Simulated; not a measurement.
# Ir2Li2Sn8, a composed functional: a self-consistent calculation at fixed positions

Program: an electronic-structure code (development build), plane waves with its own PAW datasets. The cell matches entry 1529009 of the Crystallography Open Database, at 1.048 times its volume per atom.

## Input

Lengths are in Å, energies in eV and positions fractional. Keys for the starting density, mixing and convergence are left out.

```yaml
crystal:
  lattice:
    - [-3.32998983, 3.32998983, 5.73232439]
    - [3.32998983, -3.32998983, 5.73232439]
    - [3.32998983, 3.32998983, -5.73232439]
  atoms:
    - { symbol: Ir, position: [0.25, 0.25, 0.0] }
    - { symbol: Ir, position: [0.75, 0.75, 0.0] }
    - { symbol: Li, position: [0.0, 0.0, 0.0] }
    - { symbol: Li, position: [0.5, 0.5, 0.0] }
    - { symbol: Sn, position: [0.7095, 0.5245, 0.5] }
    - { symbol: Sn, position: [0.5245, 0.0245, 0.815] }
    - { symbol: Sn, position: [0.0245, 0.2095, 0.5] }
    - { symbol: Sn, position: [0.2095, 0.7095, 0.185] }
    - { symbol: Sn, position: [0.7905, 0.2905, 0.815] }
    - { symbol: Sn, position: [0.9755, 0.7905, 0.5] }
    - { symbol: Sn, position: [0.4755, 0.9755, 0.185] }
    - { symbol: Sn, position: [0.2905, 0.4755, 0.5] }
kpoints:
  mp_grid: { grid: [3, 3, 4], shift: [0.0, 0.0, 0.5] }
magnetization:
  spin_polarized: false
scf:
  occupations: { method: fermi_dirac }
  lower_state_search: "off"
hamiltonian:
  pseudopotentials: { kind: paw }
  xc:
    exchange: { pbe: { weight: 1.0, kappa: 0.861, mu: 0.2707 } }
    correlation: pbe
basis:
  ecutwfc: 420
```

## Result

- Free energy: -72989.7211 eV per cell, -6082.4768 eV per atom (its zero depends on the PAW datasets)
- Energy extrapolated to zero smearing: -72989.6823 eV per cell
- Valence electrons: 152
- k-points at the start of the run: 12
- Spin: not polarised

Electrons near each atom are the smooth valence density's integral over a sphere (radii in Å: Ir 1.40, Li 1.40, Sn 1.40). The spheres may overlap, only waves up to 11 Å⁻¹ are summed, and the values aren't ionic charges.

| Atom | Electrons |
|---|---|
| Ir 1 | 15.94 |
| Ir 2 | 15.94 |
| Li 3 | 2.82 |
| Li 4 | 2.82 |
| Sn 5 | 12.27 |
| Sn 6 | 12.27 |
| Sn 7 | 12.27 |
| Sn 8 | 12.27 |
| Sn 9 | 12.27 |
| Sn 10 | 12.27 |
| Sn 11 | 12.27 |
| Sn 12 | 12.27 |

Long-wave Fourier components of the smooth valence density, as its integral over the cell times exp(-iG·r), in electrons:

| h k l | d, Å | Re | Im |
|---|---|---|---|
| 1 1 -1 | 5.732 | -33.6 | 0.00 |
| 0 0 1 | 4.709 | 5.56 | 0.00 |
| 1 -1 0 | 4.709 | 5.57 | 0.00 |
| 0 2 -1 | 3.639 | -17.1 | 0.00 |
| 1 1 0 | 3.639 | -17.1 | 0.00 |
| 1 1 -2 | 3.639 | -17.1 | 0.00 |
| 2 0 -1 | 3.639 | -17.1 | 0.00 |
| 1 -1 1 | 3.330 | -2.11 | 0.00 |
| 1 -1 -1 | 3.330 | -2.11 | 0.00 |
| 0 1 1 | 2.883 | 32.4 | 0.00 |
| 0 1 -2 | 2.883 | -32.4 | 0.00 |
| 1 0 1 | 2.883 | -32.4 | 0.00 |
| 1 0 -2 | 2.883 | 32.4 | 0.00 |
| 1 -2 0 | 2.883 | -32.4 | 0.00 |

This state isn't known to be the ground state.
